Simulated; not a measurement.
# As2Rb2Cu2, PBE: a self-consistent calculation at fixed positions

Program: an electronic-structure code (development build), plane waves with its own PAW datasets. The cell is a known structure type with other elements put in, at an estimated volume. It was generated, and needn't be a real material.

## Input

Lengths are in Å, energies in eV and positions fractional. Keys for the starting density, mixing and convergence are left out.

```yaml
crystal:
  lattice:
    - [4.61805217, 0.0, 0.0]
    - [0.0, 4.61805217, 0.0]
    - [0.0, 0.0, 8.25900436]
  atoms:
    - { symbol: As, position: [0.0, 0.5, 0.178] }
    - { symbol: As, position: [0.5, 0.0, 0.822] }
    - { symbol: Rb, position: [0.0, 0.5, 0.646] }
    - { symbol: Rb, position: [0.5, 0.0, 0.354] }
    - { symbol: Cu, position: [0.0, 0.0, 0.0], spin: 1, spin_axis: [0.0, 0.0, 1.0] }
    - { symbol: Cu, position: [0.5, 0.5, 0.0], spin: 1, spin_axis: [0.0, 0.0, 1.0] }
kpoints:
  mp_grid: { grid: [4, 4, 2], shift: [0.5, 0.5, 0.5] }
magnetization:
  noncollinear: true
  spin_orbit: false
scf:
  occupations: { method: fermi_dirac }
hamiltonian:
  pseudopotentials: { kind: paw }
  xc: pbe
basis:
  ecutwfc: 420
```

## Result

- Free energy: -29497.6261 eV per cell, -4916.2710 eV per atom (its zero depends on the PAW datasets)
- Energy extrapolated to zero smearing: -29497.5300 eV per cell
- Valence electrons: 86
- k-points at the start of the run: 3
- Spin: spinor wavefunctions, with every site's spin moment under 0.01 μB

Electrons near each atom are the smooth valence density's integral over a sphere (radii in Å: As 1.40, Rb 1.40, Cu 1.40). The spheres may overlap, only waves up to 11 Å⁻¹ are summed, and the values aren't ionic charges.

| Atom | Electrons |
|---|---|
| As 1 | 13.85 |
| As 2 | 13.85 |
| Rb 3 | 7.50 |
| Rb 4 | 7.50 |
| Cu 5 | 18.19 |
| Cu 6 | 18.19 |

Long-wave Fourier components of the smooth valence density, as its integral over the cell times exp(-iG·r), in electrons:

| h k l | d, Å | Re | Im |
|---|---|---|---|
| 0 0 1 | 8.259 | 39.4 | 0.00 |
| 0 0 2 | 4.130 | 14.6 | 0.00 |
| 0 1 1 | 4.031 | 0.00 | 12.4 |
| 0 1 -1 | 4.031 | 0.00 | -12.4 |
| 1 0 1 | 4.031 | 0.00 | -12.4 |
| 1 0 -1 | 4.031 | 0.00 | 12.4 |
| 1 1 0 | 3.265 | -0.33 | 0.00 |
| 1 -1 0 | 3.265 | -0.33 | 0.00 |
| 0 1 2 | 3.078 | 0.00 | 24.2 |
| 0 1 -2 | 3.078 | 0.00 | -24.2 |
| 1 0 2 | 3.078 | 0.00 | -24.2 |
| 1 0 -2 | 3.078 | 0.00 | 24.2 |
| 1 1 1 | 3.037 | 25.6 | 0.00 |
| 1 1 -1 | 3.037 | 25.6 | 0.00 |

This state isn't known to be the ground state.
